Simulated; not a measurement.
# BC2N, PBEsol: a self-consistent calculation at fixed positions

Program: an electronic-structure code (development build), plane waves with its own PAW datasets. The cell is strained, with displaced atoms. It was generated, and needn't be a real material.

## Input

Lengths are in Å, energies in eV and positions fractional. Keys for the starting density, mixing and convergence are left out.

```yaml
crystal:
  lattice:
    - [2.537701, 0.020418, -0.009735]
    - [0.020211, 2.575627, -0.037005]
    - [-0.013814, -0.053046, 3.619449]
  atoms:
    - { symbol: B, position: [0.497565, 0.000106, 0.114619] }
    - { symbol: C, position: [0.01674, 0.02311, 0.879865] }
    - { symbol: C, position: [0.008864, 0.505004, 0.622281] }
    - { symbol: "N", position: [0.5004, 0.497122, 0.370841] }
kpoints:
  mp_grid: { grid: [7, 7, 5], shift: [0.0, 0.0, 0.5] }
magnetization:
  spin_polarized: false
scf:
  occupations: { method: fermi_dirac }
  lower_state_search: "off"
hamiltonian:
  pseudopotentials: { kind: paw }
  xc: pbesol
basis:
  ecutwfc: 420
```

## Result

- Free energy: -1025.1074 eV per cell, -256.2769 eV per atom (its zero depends on the PAW datasets)
- Energy extrapolated to zero smearing: -1025.1074 eV per cell
- Valence electrons: 16
- k-points at the start of the run: 123
- Spin: not polarised

Electrons near each atom are the smooth valence density's integral over a sphere (radii in Å: B 1.15, C 1.06, N 1.02). The spheres may overlap, only waves up to 11 Å⁻¹ are summed, and the values aren't ionic charges.

| Atom | Electrons |
|---|---|
| B 1 | 4.39 |
| C 2 | 4.66 |
| C 3 | 4.41 |
| N 4 | 5.38 |

Long-wave Fourier components of the smooth valence density, as the integral over the cell of the density times exp(-iG·r), in electrons:

| h k l | d, Å | Re | Im |
|---|---|---|---|
| 0 0 1 | 3.618 | -1.01 | -0.09 |
| 0 1 0 | 2.575 | -1.51 | -0.30 |
| 1 0 0 | 2.537 | -0.14 | -0.32 |
| 0 1 -1 | 2.127 | 4.14 | -1.46 |
| 1 0 -1 | 2.085 | 1.00 | -4.04 |
| 1 0 1 | 2.070 | 1.30 | 3.84 |
| 0 1 1 | 2.070 | 4.05 | 1.08 |
| 1 1 0 | 1.822 | 1.41 | -0.14 |
| 0 0 2 | 1.809 | 0.06 | 1.41 |
| 1 -1 0 | 1.793 | 1.40 | -0.01 |
| 1 1 -1 | 1.644 | -0.22 | 0.72 |
| 1 -1 1 | 1.616 | -0.16 | -0.89 |
| 1 1 1 | 1.611 | -0.02 | -1.10 |
| 1 -1 -1 | 1.597 | -0.04 | 0.87 |

This state isn't known to be the ground state.
